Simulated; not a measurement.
# Br4Pd4, PBE: a self-consistent calculation at fixed positions

Program: an electronic-structure code (development build), plane waves with its own PAW datasets. The cell is a known structure type with other elements put in, then strained and with its atoms displaced. It was generated, and needn't be a real material.

## Input

Lengths are in Å, energies in eV and positions fractional. Keys for the starting density, mixing and convergence are left out.

```yaml
crystal:
  lattice:
    - [4.219122, 0.001105, 0.002198]
    - [0.001105, 4.2156, -0.001817]
    - [0.006215, -0.005138, 11.952551]
  atoms:
    - { symbol: Br, position: [0.24671, 0.245577, 0.155733] }
    - { symbol: Br, position: [0.248283, 0.252938, 0.655927] }
    - { symbol: Br, position: [0.742884, 0.751879, 0.345298] }
    - { symbol: Br, position: [0.751841, 0.747714, 0.849077] }
    - { symbol: Pd, position: [0.009036, 0.991414, 0.001993] }
    - { symbol: Pd, position: [0.489585, 0.984208, 0.502388] }
    - { symbol: Pd, position: [0.49743, 0.473336, 0.004268] }
    - { symbol: Pd, position: [0.013507, 0.489224, 0.496558] }
kpoints:
  mp_grid: { grid: [4, 4, 2], shift: [0.5, 0.0, 0.0] }
magnetization:
  spin_polarized: false
scf:
  occupations: { method: fermi_dirac }
  lower_state_search: "off"
hamiltonian:
  pseudopotentials: { kind: paw }
  xc: pbe
basis:
  ecutwfc: 420
```

## Result

- Free energy: -39024.4434 eV per cell, -4878.0554 eV per atom (its zero depends on the PAW datasets)
- Energy extrapolated to zero smearing: -39024.3559 eV per cell
- Valence electrons: 100
- k-points at the start of the run: 16
- Spin: not polarised

Electrons near each atom are the smooth valence density's integral over a sphere (radii in Å: Br 1.40, Pd 1.40). The spheres may overlap, only waves up to 11 Å⁻¹ are summed, and the values aren't ionic charges.

| Atom | Electrons |
|---|---|
| Br 1 | 6.25 |
| Br 2 | 6.18 |
| Br 3 | 6.17 |
| Br 4 | 6.16 |
| Pd 5 | 17.24 |
| Pd 6 | 17.21 |
| Pd 7 | 17.23 |
| Pd 8 | 17.19 |

Long-wave Fourier components of the smooth valence density, as its integral over the cell times exp(-iG·r), in electrons:

| h k l | d, Å | Re | Im |
|---|---|---|---|
| 0 0 1 | 11.953 | 0.13 | -0.88 |
| 0 0 2 | 5.976 | 55.6 | -0.89 |
| 1 0 0 | 4.219 | -0.05 | -3.18 |
| 0 1 0 | 4.216 | 0.17 | -1.16 |
| 0 0 3 | 3.984 | 0.08 | -1.64 |
| 1 0 1 | 3.980 | 0.19 | 1.02 |
| 1 0 -1 | 3.977 | 0.13 | 1.29 |
| 0 1 -1 | 3.977 | 0.29 | -2.37 |
| 0 1 1 | 3.974 | 0.23 | -1.48 |
| 1 0 2 | 3.448 | -13.1 | -1.55 |
| 0 1 -2 | 3.446 | 13.2 | -0.20 |
| 1 0 -2 | 3.445 | 13.0 | -3.72 |
| 0 1 2 | 3.443 | -12.9 | -1.40 |
| 0 0 4 | 2.988 | 37.7 | -1.21 |

This state isn't known to be the ground state.
